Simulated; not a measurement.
# Sr4Li4Sb4, PBE: a self-consistent calculation at fixed positions

Program: an electronic-structure code (development build), plane waves with its own PAW datasets. The cell is strained, with displaced atoms. It was generated, and needn't be a real material.

## Input

Lengths are in Å, energies in eV and positions fractional. Keys for the starting density, mixing and convergence are left out.

```yaml
crystal:
  lattice:
    - [8.215997, 0.13621, -0.014653]
    - [0.081559, 4.946334, -0.079239]
    - [-0.015402, -0.139099, 8.565009]
  atoms:
    - { symbol: Sr, position: [0.979729, 0.279011, 0.274939] }
    - { symbol: Sr, position: [0.491379, 0.743596, 0.790372] }
    - { symbol: Sr, position: [0.508655, 0.276576, 0.213393] }
    - { symbol: Sr, position: [0.981628, 0.734932, 0.656434] }
    - { symbol: Li, position: [0.344076, 0.719697, 0.418512] }
    - { symbol: Li, position: [0.151645, 0.216046, 0.920696] }
    - { symbol: Li, position: [0.825623, 0.795371, 0.078653] }
    - { symbol: Li, position: [0.659805, 0.25535, 0.579348] }
    - { symbol: Sb, position: [0.262091, 0.244284, 0.564468] }
    - { symbol: Sb, position: [0.206896, 0.780223, 0.104924] }
    - { symbol: Sb, position: [0.779511, 0.280182, 0.907991] }
    - { symbol: Sb, position: [0.712823, 0.683171, 0.419506] }
kpoints:
  mp_grid: { grid: [3, 4, 2], shift: [0.5, 0.0, 0.5] }
magnetization:
  spin_polarized: false
scf:
  occupations: { method: fermi_dirac }
  lower_state_search: "off"
hamiltonian:
  pseudopotentials: { kind: paw }
  xc: pbe
basis:
  ecutwfc: 420
```

## Result

- Free energy: -40943.9954 eV per cell, -3411.9996 eV per atom (its zero depends on the PAW datasets)
- Energy extrapolated to zero smearing: -40943.9942 eV per cell
- Valence electrons: 112
- k-points at the start of the run: 12
- Spin: not polarised

Electrons near each atom are the smooth valence density's integral over a sphere (radii in Å: Sr 1.40, Li 1.40, Sb 1.40). The spheres may overlap, only waves up to 11 Å⁻¹ are summed, and the values aren't ionic charges.

| Atom | Electrons |
|---|---|
| Sr 1 | 8.04 |
| Sr 2 | 7.97 |
| Sr 3 | 8.01 |
| Sr 4 | 8.03 |
| Li 5 | 2.66 |
| Li 6 | 2.55 |
| Li 7 | 2.57 |
| Li 8 | 2.65 |
| Sb 9 | 13.16 |
| Sb 10 | 13.15 |
| Sb 11 | 13.16 |
| Sb 12 | 13.29 |

Long-wave Fourier components of the smooth valence density, as the integral over the cell of the density times exp(-iG·r), in electrons:

| h k l | d, Å | Re | Im |
|---|---|---|---|
| 0 0 1 | 8.562 | -4.33 | -3.65 |
| 1 0 0 | 8.213 | 1.78 | 2.20 |
| 1 0 -1 | 5.935 | 6.22 | 1.83 |
| 1 0 1 | 5.918 | 1.41 | 0.41 |
| 0 1 0 | 4.942 | -7.39 | -0.97 |
| 0 1 -1 | 4.341 | 2.51 | -3.06 |
| 1 1 0 | 4.298 | 2.70 | -9.93 |
| 0 0 2 | 4.281 | 6.21 | -2.84 |
| 0 1 1 | 4.222 | 8.04 | -0.09 |
| 1 -1 0 | 4.174 | 0.56 | -7.97 |
| 2 0 0 | 4.106 | -20.3 | -2.31 |
| 1 1 -1 | 3.887 | 29.3 | 2.68 |
| 1 0 -2 | 3.800 | 31.6 | 5.19 |
| 1 1 1 | 3.796 | 29.7 | -2.65 |

This state isn't known to be the ground state.
